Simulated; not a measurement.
# Rh4Sr2, a composed functional: a self-consistent calculation at fixed positions

Program: an electronic-structure code (development build), plane waves with its own PAW datasets. The cell is disordered. It was generated, and needn't be a real material.

## Input

Lengths are in Å, energies in eV and positions fractional. Keys for the starting density, mixing and convergence are left out.

```yaml
crystal:
  lattice:
    - [5.67108, 1.196144, -0.036323]
    - [-1.1425, 4.039124, -3.141471]
    - [0.026035, 1.298198, 4.075588]
  atoms:
    - { symbol: Rh, position: [0.751757, 0.272024, 0.251827] }
    - { symbol: Rh, position: [0.173251, 0.044304, 0.977393] }
    - { symbol: Rh, position: [0.42161, 0.942477, 0.386876] }
    - { symbol: Rh, position: [0.994654, 0.467238, 0.759409] }
    - { symbol: Sr, position: [0.476625, 0.46083, 0.853144] }
    - { symbol: Sr, position: [0.896352, 0.825832, 0.416582] }
kpoints:
  mp_grid: { grid: [3, 4, 5], shift: [0.5, 0.0, 0.0] }
magnetization:
  spin_polarized: false
scf:
  occupations: { method: fermi_dirac, width: 0.0199 }
  lower_state_search: "off"
hamiltonian:
  pseudopotentials: { kind: paw }
  xc: { exchange: b88, correlation: lyp }
basis:
  ecutwfc: 420
```

## Result

- Free energy: -32780.3346 eV per cell, -5463.3891 eV per atom (its zero depends on the PAW datasets)
- Energy extrapolated to zero smearing: -32780.3279 eV per cell
- Valence electrons: 88
- k-points at the start of the run: 31
- Spin: not polarised

Electrons near each atom are the smooth valence density's integral over a sphere (radii in Å: Rh 1.40, Sr 1.40). The spheres may overlap, only waves up to 11 Å⁻¹ are summed, and the values aren't ionic charges.

| Atom | Electrons |
|---|---|
| Rh 1 | 16.31 |
| Rh 2 | 16.19 |
| Rh 3 | 16.28 |
| Rh 4 | 16.24 |
| Sr 5 | 8.34 |
| Sr 6 | 8.37 |

Long-wave Fourier components of the smooth valence density, as its integral over the cell times exp(-iG·r), in electrons:

| h k l | d, Å | Re | Im |
|---|---|---|---|
| 1 0 0 | 5.782 | 7.34 | -1.25 |
| 0 1 0 | 4.931 | 7.40 | -11.2 |
| 0 0 1 | 4.020 | 2.00 | -4.84 |
| 1 -1 0 | 3.811 | -17.6 | -13.5 |
| 0 1 -1 | 3.805 | -0.79 | 10.4 |
| 1 1 0 | 3.696 | -1.09 | -18.5 |
| 1 0 1 | 3.378 | 18.6 | 3.44 |
| 1 -1 1 | 3.286 | 11.2 | 5.02 |
| 1 0 -1 | 3.228 | -4.12 | -21.7 |
| 1 1 -1 | 3.081 | 12.4 | 5.04 |
| 2 0 0 | 2.891 | 5.24 | 6.75 |
| 0 1 1 | 2.703 | -4.60 | -25.8 |
| 2 -1 0 | 2.529 | -3.51 | -10.6 |
| 0 2 -1 | 2.512 | 3.28 | -27.8 |

This state isn't known to be the ground state.
